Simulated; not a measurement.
# OsCaBa2O6, PBE +U: a self-consistent calculation at fixed positions

Program: an electronic-structure code (development build), plane waves with its own PAW datasets. The cell is a known structure type with other elements put in, at an estimated volume. It was generated, and needn't be a real material.

## Input

Lengths are in Å, energies in eV and positions fractional. Keys for the starting density, mixing and convergence are left out.

```yaml
crystal:
  lattice:
    - [0.0, 4.21030297, 4.21030297]
    - [4.21030297, 0.0, 4.21030297]
    - [4.21030297, 4.21030297, 0.0]
  atoms:
    - { symbol: Os, position: [0.0, 0.0, 0.0], spin: 2.0 }
    - { symbol: Ca, position: [0.5, 0.5, 0.5] }
    - { symbol: Ba, position: [0.25, 0.25, 0.25] }
    - { symbol: Ba, position: [0.75, 0.75, 0.75] }
    - { symbol: O, position: [0.770764363, 0.229235637, 0.229235637] }
    - { symbol: O, position: [0.229235637, 0.770764363, 0.770764363] }
    - { symbol: O, position: [0.229235637, 0.770764363, 0.229235637] }
    - { symbol: O, position: [0.770764363, 0.229235637, 0.770764363] }
    - { symbol: O, position: [0.229235637, 0.229235637, 0.770764363] }
    - { symbol: O, position: [0.770764363, 0.770764363, 0.229235637] }
kpoints:
  mp_grid: { grid: [4, 4, 4], shift: [0.0, 0.0, 0.0] }
magnetization:
  spin_polarized: true
scf:
  occupations: { method: fermi_dirac }
hamiltonian:
  pseudopotentials: { kind: paw }
  xc: pbe
  hubbard:
    projectors: all-electron-ortho-atomic
    sites: [{ species: Os, l: d, u_eff: 2.08 }]
basis:
  ecutwfc: 420
```

## Result

- Free energy: -28511.0631 eV per cell, -2851.1063 eV per atom (its zero depends on the PAW datasets)
- Energy extrapolated to zero smearing: -28511.0011 eV per cell
- Valence electrons: 82
- k-points at the start of the run: 8
- Spin: collinear
- Total spin moment of the cell: about 2.0 μB

Electrons near each atom are the smooth valence density's integral over a sphere (radii in Å: Os 1.40, Ca 1.40, Ba 1.40, O 0.95). The spheres may overlap, only waves up to 11 Å⁻¹ are summed, and the values aren't ionic charges. The spin moments are the program's own, from other spheres that don't overlap.

| Atom | Electrons | Spin moment, μB |
|---|---|---|
| Os 1 | 15.73 | 0.92 |
| Ca 2 | 8.78 | 0.01 |
| Ba 3 | 7.35 | 0.01 |
| Ba 4 | 7.35 | 0.01 |
| O 5 | 5.69 | 0.06 |
| O 6 | 5.69 | 0.06 |
| O 7 | 5.69 | 0.06 |
| O 8 | 5.69 | 0.06 |
| O 9 | 5.69 | 0.06 |
| O 10 | 5.69 | 0.06 |

Eigenvalues of the Hubbard occupation matrices (spin up; spin down):

- Os 1 5d: 0.48 0.48 0.85 0.85 0.85; 0.42 0.42 0.42 0.45 0.45

Long-wave Fourier components of the smooth valence density, as its integral over the cell times exp(-iG·r), in electrons:

| h k l | d, Å | Re | Im |
|---|---|---|---|
| 0 0 1 | 4.862 | 8.92 | 0.00 |
| 0 1 0 | 4.862 | 8.92 | 0.00 |
| 1 0 0 | 4.862 | 8.92 | 0.00 |
| 1 1 1 | 4.862 | 8.92 | 0.00 |
| 0 1 1 | 4.210 | 18.5 | 0.00 |
| 1 0 1 | 4.210 | 18.5 | 0.00 |
| 1 1 0 | 4.210 | 18.5 | 0.00 |
| 0 1 -1 | 2.977 | 12.7 | 0.00 |
| 1 0 -1 | 2.977 | 12.7 | 0.00 |
| 1 1 2 | 2.977 | 12.7 | 0.00 |
| 1 2 1 | 2.977 | 12.7 | 0.00 |
| 1 -1 0 | 2.977 | 12.7 | 0.00 |
| 2 1 1 | 2.977 | 12.7 | 0.00 |
| 0 1 2 | 2.539 | 1.47 | 0.00 |

This state isn't known to be the ground state.
